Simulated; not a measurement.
# Se12Zr4H, r2SCAN: a self-consistent calculation at fixed positions

Program: an electronic-structure code (development build), plane waves with its own PAW datasets. The cell is a crystal's, with a point defect. It was generated, and needn't be a real material.

## Input

Lengths are in Å, energies in eV and positions fractional. Keys for the starting density, mixing and convergence are left out.

```yaml
crystal:
  lattice:
    - [5.514655, -0.012818, -0.014017]
    - [-0.017865, 7.582489, 0.017802]
    - [-1.281606, 0.025043, 9.537659]
  atoms:
    - { symbol: Se, position: [0.877353, 0.343764, 0.169489] }
    - { symbol: Se, position: [0.848493, 0.875077, 0.169004] }
    - { symbol: Se, position: [0.101067, 0.10669, 0.825101] }
    - { symbol: Se, position: [0.103771, 0.619044, 0.833497] }
    - { symbol: Se, position: [0.413095, 0.369178, 0.185154] }
    - { symbol: Se, position: [0.435695, 0.889337, 0.160241] }
    - { symbol: Se, position: [0.598641, 0.142781, 0.828108] }
    - { symbol: Se, position: [0.587741, 0.603356, 0.81964] }
    - { symbol: Zr, position: [0.670955, 0.089235, 0.361268] }
    - { symbol: Zr, position: [0.685048, 0.611238, 0.351597] }
    - { symbol: Zr, position: [0.283383, 0.332624, 0.668668] }
    - { symbol: Zr, position: [0.269861, 0.893977, 0.67454] }
    - { symbol: Se, position: [0.761709, 0.371651, 0.530877] }
    - { symbol: Se, position: [0.681813, 0.843929, 0.550438] }
    - { symbol: Se, position: [0.209889, 0.132992, 0.438406] }
    - { symbol: Se, position: [0.222929, 0.648053, 0.468694] }
    - { symbol: H, position: [0.151062, 0.64458, 0.096732] }
kpoints:
  mp_grid: { grid: [4, 3, 2], shift: [0.5, 0.0, 0.5] }
magnetization:
  spin_polarized: false
scf:
  occupations: { method: fermi_dirac, width: 0.0659 }
  lower_state_search: "off"
hamiltonian:
  pseudopotentials: { kind: paw }
  xc: r2scan
total_charge: -2
basis:
  ecutwfc: 500
```

## Result

- Free energy: -82528.8411 eV per cell, -4854.6377 eV per atom (its zero depends on the PAW datasets)
- Energy extrapolated to zero smearing: -82528.7901 eV per cell
- Valence electrons: 243
- k-points at the start of the run: 12
- Spin: not polarised

Electrons near each atom are the smooth valence density's integral over a sphere (radii in Å: Se 1.40, Zr 1.40, H 0.66). The spheres may overlap, only waves up to 11 Å⁻¹ are summed, and the values aren't ionic charges.

| Atom | Electrons |
|---|---|
| Se 1 | 14.96 |
| Se 2 | 15.16 |
| Se 3 | 15.28 |
| Se 4 | 14.98 |
| Se 5 | 15.01 |
| Se 6 | 15.18 |
| Se 7 | 15.09 |
| Se 8 | 14.96 |
| Zr 9 | 10.03 |
| Zr 10 | 9.99 |
| Zr 11 | 10.00 |
| Zr 12 | 10.02 |
| Se 13 | 15.29 |
| Se 14 | 15.31 |
| Se 15 | 15.22 |
| Se 16 | 15.16 |
| H 17 | 0.49 |

Long-wave Fourier components of the smooth valence density, as its integral over the cell times exp(-iG·r), in electrons:

| h k l | d, Å | Re | Im |
|---|---|---|---|
| 0 0 1 | 9.534 | -24.5 | 1.08 |
| 0 1 0 | 7.582 | 3.99 | -3.20 |
| 0 1 1 | 5.948 | -0.49 | -4.45 |
| 0 1 -1 | 5.921 | 3.48 | 0.57 |
| 1 0 0 | 5.464 | -17.3 | 4.07 |
| 1 0 -1 | 5.045 | -18.2 | -3.04 |
| 0 0 2 | 4.767 | -27.6 | 2.56 |
| 1 0 1 | 4.485 | 22.5 | 5.66 |
| 1 -1 0 | 4.441 | -1.43 | 1.76 |
| 1 1 0 | 4.424 | -3.72 | -7.23 |
| 1 -1 -1 | 4.212 | -6.96 | -0.07 |
| 1 1 -1 | 4.188 | 1.44 | 3.93 |
| 0 1 2 | 4.044 | 1.05 | 4.12 |
| 0 1 -2 | 4.027 | -6.93 | 11.2 |

This state isn't known to be the ground state.
